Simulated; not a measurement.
# Be2F8Sr2, LDA: a self-consistent calculation at fixed positions

Program: an electronic-structure code (development build), plane waves with its own PAW datasets. The cell is a known structure type with other elements put in, at an estimated volume. It was generated, and needn't be a real material.

## Input

Lengths are in Å, energies in eV and positions fractional. Keys for the starting density, mixing and convergence are left out.

```yaml
crystal:
  lattice:
    - [0.0, 5.548746, 0.0]
    - [5.548746, 0.0, 0.0]
    - [2.774373, 2.774373, -5.340412]
  atoms:
    - { symbol: Be, position: [0.0, 0.0, 0.0] }
    - { symbol: Be, position: [0.5, 0.5, 0.0] }
    - { symbol: F, position: [0.4424, 0.4424, 0.7524] }
    - { symbol: F, position: [0.5576, 0.1948, 0.2476] }
    - { symbol: F, position: [0.8052, 0.8052, 0.7524] }
    - { symbol: F, position: [0.1948, 0.5576, 0.2476] }
    - { symbol: F, position: [0.9424, 0.3052, 0.7524] }
    - { symbol: F, position: [0.0576, 0.0576, 0.2476] }
    - { symbol: F, position: [0.3052, 0.9424, 0.7524] }
    - { symbol: F, position: [0.6948, 0.6948, 0.2476] }
    - { symbol: Sr, position: [0.75, 0.25, 0.5] }
    - { symbol: Sr, position: [0.25, 0.75, 0.5] }
kpoints:
  mp_grid: { grid: [4, 4, 4], shift: [0.0, 0.0, 0.5] }
magnetization:
  spin_polarized: false
scf:
  occupations: { method: fermi_dirac }
  lower_state_search: "off"
hamiltonian:
  pseudopotentials: { kind: paw }
  xc: lda
basis:
  ecutwfc: 420
```

## Result

- Free energy: -13430.9697 eV per cell, -1119.2475 eV per atom (its zero depends on the PAW datasets)
- Energy extrapolated to zero smearing: -13430.9697 eV per cell
- Valence electrons: 80
- k-points at the start of the run: 11
- Spin: not polarised

Electrons near each atom are the smooth valence density's integral over a sphere (radii in Å: Be 1.31, F 0.96, Sr 1.40). The spheres may overlap, only waves up to 11 Å⁻¹ are summed, and the values aren't ionic charges.

| Atom | Electrons |
|---|---|
| Be 1 | 1.50 |
| Be 2 | 1.50 |
| F 3 | 6.67 |
| F 4 | 6.67 |
| F 5 | 6.67 |
| F 6 | 6.67 |
| F 7 | 6.67 |
| F 8 | 6.67 |
| F 9 | 6.67 |
| F 10 | 6.67 |
| Sr 11 | 8.13 |
| Sr 12 | 8.13 |

Long-wave Fourier components of the smooth valence density, as its integral over the cell times exp(-iG·r), in electrons:

| h k l | d, Å | Re | Im |
|---|---|---|---|
| 0 0 1 | 5.340 | -11.9 | 0.00 |
| 1 1 1 | 3.924 | -2.27 | 0.00 |
| 1 -1 0 | 3.924 | -2.27 | 0.00 |
| 1 1 0 | 3.162 | 10.8 | 0.00 |
| 1 1 2 | 3.162 | 10.8 | 0.00 |
| 1 -1 1 | 3.162 | 10.8 | 0.00 |
| 1 -1 -1 | 3.162 | 10.8 | 0.00 |
| 0 2 1 | 2.774 | -18.4 | 0.00 |
| 2 0 1 | 2.774 | -18.4 | 0.00 |
| 0 0 2 | 2.670 | -32.7 | 0.00 |
| 0 2 0 | 2.462 | -7.35 | 0.00 |
| 0 2 2 | 2.462 | -7.35 | 0.00 |
| 2 0 0 | 2.462 | -7.35 | 0.00 |
| 2 0 2 | 2.462 | -7.35 | 0.00 |

This state isn't known to be the ground state.
